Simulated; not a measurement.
# Li8W7HRh2, r2SCAN: a self-consistent calculation at fixed positions

Program: an electronic-structure code (development build), plane waves with its own PAW datasets. The cell is a crystal's, with a point defect. It was generated, and needn't be a real material.

## Input

Lengths are in Å, energies in eV and positions fractional. Keys for the starting density, mixing and convergence are left out.

```yaml
crystal:
  lattice:
    - [-6.93685, 0.03849, 4.440207]
    - [3.477572, -3.404024, 2.204544]
    - [3.452527, 3.392422, 2.22526]
  atoms:
    - { symbol: Li, position: [0.296414, 0.481094, 0.910231] }
    - { symbol: Li, position: [0.804789, 0.981214, 0.398355] }
    - { symbol: Li, position: [0.123182, 0.510709, 0.318124] }
    - { symbol: Li, position: [0.609905, 0.006077, 0.802686] }
    - { symbol: Li, position: [0.196053, 0.02586, 0.586783] }
    - { symbol: Li, position: [0.692372, 0.510289, 0.104889] }
    - { symbol: Li, position: [0.394172, 0.007197, 0.186225] }
    - { symbol: Li, position: [0.897551, 0.499901, 0.698277] }
    - { symbol: W, position: [0.468568, 0.239991, 0.832669] }
    - { symbol: W, position: [0.968508, 0.735427, 0.318471] }
    - { symbol: W, position: [0.143685, 0.77627, 0.924883] }
    - { symbol: W, position: [0.642375, 0.288886, 0.424882] }
    - { symbol: W, position: [0.029518, 0.264335, 0.691632] }
    - { symbol: W, position: [0.519179, 0.74964, 0.171562] }
    - { symbol: H, position: [0.351674, 0.697039, 0.585105] }
    - { symbol: W, position: [0.857983, 0.223918, 0.075503] }
    - { symbol: Rh, position: [0.007897, 0.002845, 0.014891] }
    - { symbol: Rh, position: [0.507246, 0.508637, 0.510634] }
kpoints:
  mp_grid: { grid: [3, 4, 4], shift: [0.0, 0.5, 0.5] }
magnetization:
  spin_polarized: false
scf:
  occupations: { method: fermi_dirac }
  lower_state_search: "off"
hamiltonian:
  pseudopotentials: { kind: paw }
  xc: r2scan
basis:
  ecutwfc: 500
```

## Result

- Free energy: -87221.2559 eV per cell, -4845.6253 eV per atom (its zero depends on the PAW datasets)
- Energy extrapolated to zero smearing: -87221.0706 eV per cell
- Valence electrons: 157
- k-points at the start of the run: 24
- Spin: not polarised

Electrons near each atom are the smooth valence density's integral over a sphere (radii in Å: Li 1.40, W 1.40, H 0.66, Rh 1.40). The spheres may overlap, only waves up to 11 Å⁻¹ are summed, and the values aren't ionic charges.

| Atom | Electrons |
|---|---|
| Li 1 | 4.27 |
| Li 2 | 4.65 |
| Li 3 | 4.42 |
| Li 4 | 4.58 |
| Li 5 | 4.31 |
| Li 6 | 5.15 |
| Li 7 | 4.89 |
| Li 8 | 5.43 |
| W 9 | 13.30 |
| W 10 | 13.53 |
| W 11 | 13.18 |
| W 12 | 13.30 |
| W 13 | 13.44 |
| W 14 | 13.35 |
| H 15 | 0.54 |
| W 16 | 13.17 |
| Rh 17 | 18.95 |
| Rh 18 | 18.19 |

Long-wave Fourier components of the smooth valence density, as its integral over the cell times exp(-iG·r), in electrons:

| h k l | d, Å | Re | Im |
|---|---|---|---|
| 1 0 0 | 7.477 | 7.05 | 7.84 |
| 0 0 1 | 5.029 | 11.1 | -5.09 |
| 0 1 0 | 5.023 | -0.76 | -9.64 |
| 1 -1 0 | 4.871 | 8.11 | -8.13 |
| 1 0 -1 | 4.836 | 4.49 | -10.3 |
| 1 -1 -1 | 4.097 | -7.45 | 4.43 |
| 2 0 0 | 3.739 | 47.5 | -9.29 |
| 0 1 1 | 3.733 | 47.3 | 4.91 |
| 1 0 1 | 3.724 | 35.0 | -6.36 |
| 1 1 0 | 3.704 | 36.3 | 1.68 |
| 2 -1 0 | 3.526 | -7.57 | -0.10 |
| 2 0 -1 | 3.497 | -4.56 | 6.77 |
| 2 -1 -1 | 3.467 | 20.6 | 5.63 |
| 0 1 -1 | 3.398 | 5.83 | 5.61 |

This state isn't known to be the ground state.
